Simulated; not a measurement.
# Ga2Sc3S8K, a composed functional: a self-consistent calculation at fixed positions

Program: an electronic-structure code (development build), plane waves with its own PAW datasets. The cell is a known structure type with other elements put in, at an estimated volume. It was generated, and needn't be a real material.

## Input

Lengths are in Å, energies in eV and positions fractional. Keys for the starting density, mixing and convergence are left out.

```yaml
crystal:
  lattice:
    - [3.898942, 6.753166, 0.0]
    - [-3.898942, 6.753166, 0.0]
    - [0.0, 0.0, 6.245707]
  atoms:
    - { symbol: Ga, position: [0.66667, 0.66666, 0.39747] }
    - { symbol: Ga, position: [0.33333, 0.33334, 0.60253] }
    - { symbol: Sc, position: [0.5, 0.5, 0.0] }
    - { symbol: Sc, position: [0.0, 0.5, 0.0] }
    - { symbol: Sc, position: [0.5, 0.0, 0.0] }
    - { symbol: S, position: [0.66667, 0.66666, 0.76784] }
    - { symbol: S, position: [0.33333, 0.33334, 0.23216] }
    - { symbol: S, position: [0.3558, 0.8221, 0.23651] }
    - { symbol: S, position: [0.8221, 0.3558, 0.23651] }
    - { symbol: S, position: [0.8221, 0.8221, 0.23651] }
    - { symbol: S, position: [0.1779, 0.1779, 0.76349] }
    - { symbol: S, position: [0.1779, 0.6442, 0.76349] }
    - { symbol: S, position: [0.6442, 0.1779, 0.76349] }
    - { symbol: K, position: [0.0, 0.0, 0.5] }
kpoints:
  mp_grid: { grid: [3, 3, 3], shift: [0.0, 0.0, 0.5] }
magnetization:
  spin_polarized: false
scf:
  occupations: { method: fermi_dirac }
  lower_state_search: "off"
hamiltonian:
  pseudopotentials: { kind: paw }
  xc: { exchange: { slater: 0.36, b88: 0.64 }, correlation: pbesol }
basis:
  ecutwfc: 420
```

## Result

- Free energy: -22518.8718 eV per cell, -1608.4908 eV per atom (its zero depends on the PAW datasets)
- Energy extrapolated to zero smearing: -22518.8717 eV per cell
- Valence electrons: 116
- k-points at the start of the run: 7
- Spin: not polarised

Electrons near each atom are the smooth valence density's integral over a sphere (radii in Å: Ga 1.40, Sc 1.40, S 1.32, K 1.40). The spheres may overlap, only waves up to 11 Å⁻¹ are summed, and the values aren't ionic charges.

| Atom | Electrons |
|---|---|
| Ga 1 | 12.25 |
| Ga 2 | 12.25 |
| Sc 3 | 9.46 |
| Sc 4 | 9.46 |
| Sc 5 | 9.46 |
| S 6 | 5.35 |
| S 7 | 5.35 |
| S 8 | 5.34 |
| S 9 | 5.34 |
| S 10 | 5.34 |
| S 11 | 5.34 |
| S 12 | 5.34 |
| S 13 | 5.34 |
| K 14 | 7.94 |

Long-wave Fourier components of the smooth valence density, as its integral over the cell times exp(-iG·r), in electrons:

| h k l | d, Å | Re | Im |
|---|---|---|---|
| 0 1 0 | 6.753 | -16.0 | 0.00 |
| 1 0 0 | 6.753 | -16.0 | 0.00 |
| 1 1 0 | 6.753 | -16.0 | 0.00 |
| 0 0 1 | 6.246 | 5.29 | 0.00 |
| 0 1 1 | 4.585 | 5.83 | 0.00 |
| 0 1 -1 | 4.585 | -19.2 | 0.00 |
| 1 0 1 | 4.585 | 5.83 | 0.00 |
| 1 0 -1 | 4.585 | -19.2 | 0.00 |
| 1 1 1 | 4.585 | -19.2 | 0.00 |
| 1 1 -1 | 4.585 | 5.83 | 0.00 |
| 1 2 0 | 3.899 | 19.2 | 0.00 |
| 1 -1 0 | 3.899 | 19.2 | 0.00 |
| 2 1 0 | 3.899 | 19.2 | 0.00 |
| 0 2 0 | 3.377 | 3.98 | 0.00 |

This state isn't known to be the ground state.
